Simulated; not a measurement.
# PtF6Rb2, PBE with spin-orbit coupling: a self-consistent calculation at fixed positions

Program: an electronic-structure code (development build), plane waves with its own PAW datasets. The cell is a known structure type with other elements put in, then strained and with its atoms displaced. It was generated, and needn't be a real material.

## Input

Lengths are in Å, energies in eV and positions fractional. Keys for the starting density, mixing and convergence are left out.

```yaml
crystal:
  lattice:
    - [0.029759, 4.289452, 4.214257]
    - [4.220291, 0.062926, 4.18109]
    - [4.291627, 4.327621, -0.00841]
  atoms:
    - { symbol: Pt, position: [0.976653, 0.00758, 0.00059] }
    - { symbol: F, position: [0.812624, 0.206119, 0.18384] }
    - { symbol: F, position: [0.213745, 0.781125, 0.197586] }
    - { symbol: F, position: [0.208922, 0.787842, 0.789218] }
    - { symbol: F, position: [0.772124, 0.23132, 0.791134] }
    - { symbol: F, position: [0.223623, 0.218381, 0.785026] }
    - { symbol: F, position: [0.794222, 0.798126, 0.190259] }
    - { symbol: Rb, position: [0.255532, 0.260503, 0.237131] }
    - { symbol: Rb, position: [0.744359, 0.771464, 0.732664] }
kpoints:
  mp_grid: { grid: [4, 4, 4], shift: [0.0, 0.0, 0.5] }
magnetization:
  noncollinear: true
  spin_orbit: true
scf:
  occupations: { method: fermi_dirac, width: 0.0263 }
hamiltonian:
  pseudopotentials: { kind: paw_fr }
  xc: pbe
basis:
  ecutwfc: 420
```

## Result

- Free energy: -23941.0854 eV per cell, -2660.1206 eV per atom (its zero depends on the PAW datasets)
- Energy extrapolated to zero smearing: -23941.0854 eV per cell
- Valence electrons: 78
- k-points at the start of the run: 32
- Spin: spinor wavefunctions, with every site's spin moment under 0.01 μB

Electrons near each atom are the smooth valence density's integral over a sphere (radii in Å: Pt 1.40, F 0.96, Rb 1.40). The spheres may overlap, only waves up to 11 Å⁻¹ are summed, and the values aren't ionic charges.

| Atom | Electrons |
|---|---|
| Pt 1 | 20.20 |
| F 2 | 7.08 |
| F 3 | 6.79 |
| F 4 | 6.82 |
| F 5 | 6.86 |
| F 6 | 6.75 |
| F 7 | 7.03 |
| Rb 8 | 7.47 |
| Rb 9 | 7.46 |

Long-wave Fourier components of the smooth valence density, as its integral over the cell times exp(-iG·r), in electrons:

| h k l | d, Å | Re | Im |
|---|---|---|---|
| 0 0 1 | 4.940 | 25.8 | 0.84 |
| 1 1 1 | 4.927 | 24.1 | 1.54 |
| 1 0 0 | 4.883 | 22.9 | 1.57 |
| 0 1 0 | 4.831 | 23.0 | -0.89 |
| 1 0 1 | 4.276 | 15.6 | 0.39 |
| 0 1 1 | 4.240 | 16.2 | -1.40 |
| 1 1 0 | 4.202 | 15.6 | 3.13 |
| 1 1 2 | 3.047 | 12.0 | 0.49 |
| 2 1 1 | 3.006 | 9.95 | 2.21 |
| 1 0 -1 | 2.999 | 11.6 | 3.46 |
| 0 1 -1 | 2.988 | 10.5 | -0.87 |
| 1 -1 0 | 2.976 | 10.1 | 2.74 |
| 1 2 1 | 2.970 | 10.1 | -0.05 |
| 2 1 2 | 2.591 | 5.00 | 1.40 |

This state isn't known to be the ground state.
